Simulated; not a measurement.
# Fe2B2Tm, PBE: a self-consistent calculation at fixed positions

Program: an electronic-structure code (development build), plane waves with its own PAW datasets. The cell matches entry 1510692 of the Crystallography Open Database, at 1.046 times its volume per atom.

## Input

Lengths are in Å, energies in eV and positions fractional. Keys for the starting density, mixing and convergence are left out.

```yaml
crystal:
  lattice:
    - [0.0, 3.559552, 0.0]
    - [3.559552, 0.0, 0.0]
    - [1.779776, 1.779776, -4.740994]
  atoms:
    - { symbol: Fe, position: [0.75, 0.25, 0.5] }
    - { symbol: Fe, position: [0.25, 0.75, 0.5] }
    - { symbol: B, position: [0.375, 0.375, 0.25] }
    - { symbol: B, position: [0.625, 0.625, 0.75] }
    - { symbol: Tm, position: [0.0, 0.0, 0.0] }
kpoints:
  mp_grid: { grid: [5, 5, 4], shift: [0.5, 0.5, 0.0] }
magnetization:
  spin_polarized: false
scf:
  occupations: { method: fermi_dirac }
  lower_state_search: "off"
hamiltonian:
  pseudopotentials: { kind: paw }
  xc: pbe
basis:
  ecutwfc: 420
```

## Result

- Free energy: -22185.5754 eV per cell, -4437.1151 eV per atom (its zero depends on the PAW datasets)
- Energy extrapolated to zero smearing: -22185.3184 eV per cell
- Valence electrons: 61
- k-points at the start of the run: 33
- Spin: not polarised

Electrons near each atom are the smooth valence density's integral over a sphere (radii in Å: Fe 1.40, B 1.15, Tm 1.40). The spheres may overlap, only waves up to 11 Å⁻¹ are summed, and the values aren't ionic charges.

| Atom | Electrons |
|---|---|
| Fe 1 | 16.21 |
| Fe 2 | 16.21 |
| B 3 | 2.86 |
| B 4 | 2.86 |
| Tm 5 | 20.97 |

Long-wave Fourier components of the smooth valence density, as its integral over the cell times exp(-iG·r), in electrons:

| h k l | d, Å | Re | Im |
|---|---|---|---|
| 0 0 1 | 4.741 | -8.44 | 0.00 |
| 0 1 0 | 3.333 | 14.4 | 0.00 |
| 0 1 1 | 3.333 | 14.4 | 0.00 |
| 1 0 0 | 3.333 | 14.4 | 0.00 |
| 1 0 1 | 3.333 | 14.4 | 0.00 |
| 1 1 1 | 2.517 | -4.38 | 0.00 |
| 1 -1 0 | 2.517 | -4.38 | 0.00 |
| 0 0 2 | 2.370 | 31.0 | 0.00 |
| 0 1 2 | 2.363 | 14.6 | 0.00 |
| 0 1 -1 | 2.363 | 14.6 | 0.00 |
| 1 0 2 | 2.363 | 14.6 | 0.00 |
| 1 0 -1 | 2.363 | 14.6 | 0.00 |
| 1 1 0 | 2.223 | 31.1 | 0.00 |
| 1 1 2 | 2.223 | 31.1 | 0.00 |

This state isn't known to be the ground state.
